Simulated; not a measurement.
# P2Sr2Cu2, PBE: a self-consistent calculation at fixed positions

Program: an electronic-structure code (development build), plane waves with its own PAW datasets. The cell is a known structure type with other elements put in, at an estimated volume. It was generated, and needn't be a real material.

## Input

Lengths are in Å, energies in eV and positions fractional. Keys for the starting density, mixing and convergence are left out.

```yaml
crystal:
  lattice:
    - [4.20122268, 0.0, 0.0]
    - [-2.10061134, 3.63836982, 0.0]
    - [0.0, 0.0, 7.84215618]
  atoms:
    - { symbol: P, position: [0.3333, 0.6667, 0.25] }
    - { symbol: P, position: [0.6666, 0.3333, 0.75] }
    - { symbol: Sr, position: [0.0, 0.0, 0.0] }
    - { symbol: Sr, position: [0.0, 0.0, 0.5] }
    - { symbol: Cu, position: [0.3333, 0.6667, 0.75] }
    - { symbol: Cu, position: [0.6666, 0.3333, 0.25] }
kpoints:
  mp_grid: { grid: [5, 5, 3], shift: [0.0, 0.0, 0.5] }
magnetization:
  spin_polarized: false
scf:
  occupations: { method: fermi_dirac, width: 0.0846 }
  lower_state_search: "off"
hamiltonian:
  pseudopotentials: { kind: paw }
  xc: pbe
basis:
  ecutwfc: 420
```

## Result

- Free energy: -21854.9257 eV per cell, -3642.4876 eV per atom (its zero depends on the PAW datasets)
- Energy extrapolated to zero smearing: -21854.9225 eV per cell
- Valence electrons: 68
- k-points at the start of the run: 18
- Spin: not polarised

Electrons near each atom are the smooth valence density's integral over a sphere (radii in Å: P 1.39, Sr 1.40, Cu 1.40). The spheres may overlap, only waves up to 11 Å⁻¹ are summed, and the values aren't ionic charges.

| Atom | Electrons |
|---|---|
| P 1 | 4.62 |
| P 2 | 4.62 |
| Sr 3 | 8.14 |
| Sr 4 | 8.14 |
| Cu 5 | 18.63 |
| Cu 6 | 18.63 |

Long-wave Fourier components of the smooth valence density, as its integral over the cell times exp(-iG·r), in electrons:

| h k l | d, Å | Re | Im |
|---|---|---|---|
| 0 0 2 | 3.921 | -25.7 | 0.00 |
| 0 1 0 | 3.638 | -6.96 | 0.00 |
| 1 0 0 | 3.638 | -6.97 | -0.01 |
| 1 -1 0 | 3.638 | -6.97 | -0.01 |
| 0 1 1 | 3.300 | -22.4 | 0.00 |
| 0 1 -1 | 3.300 | 22.4 | 0.00 |
| 1 0 1 | 3.300 | 22.4 | 0.01 |
| 1 0 -1 | 3.300 | -22.4 | -0.01 |
| 1 -1 1 | 3.300 | -22.4 | -0.01 |
| 1 -1 -1 | 3.300 | 22.4 | 0.01 |
| 0 1 2 | 2.667 | 23.0 | 0.00 |
| 0 1 -2 | 2.667 | 23.0 | 0.00 |
| 1 0 2 | 2.667 | 23.0 | 0.00 |
| 1 0 -2 | 2.667 | 23.0 | 0.00 |

This state isn't known to be the ground state.
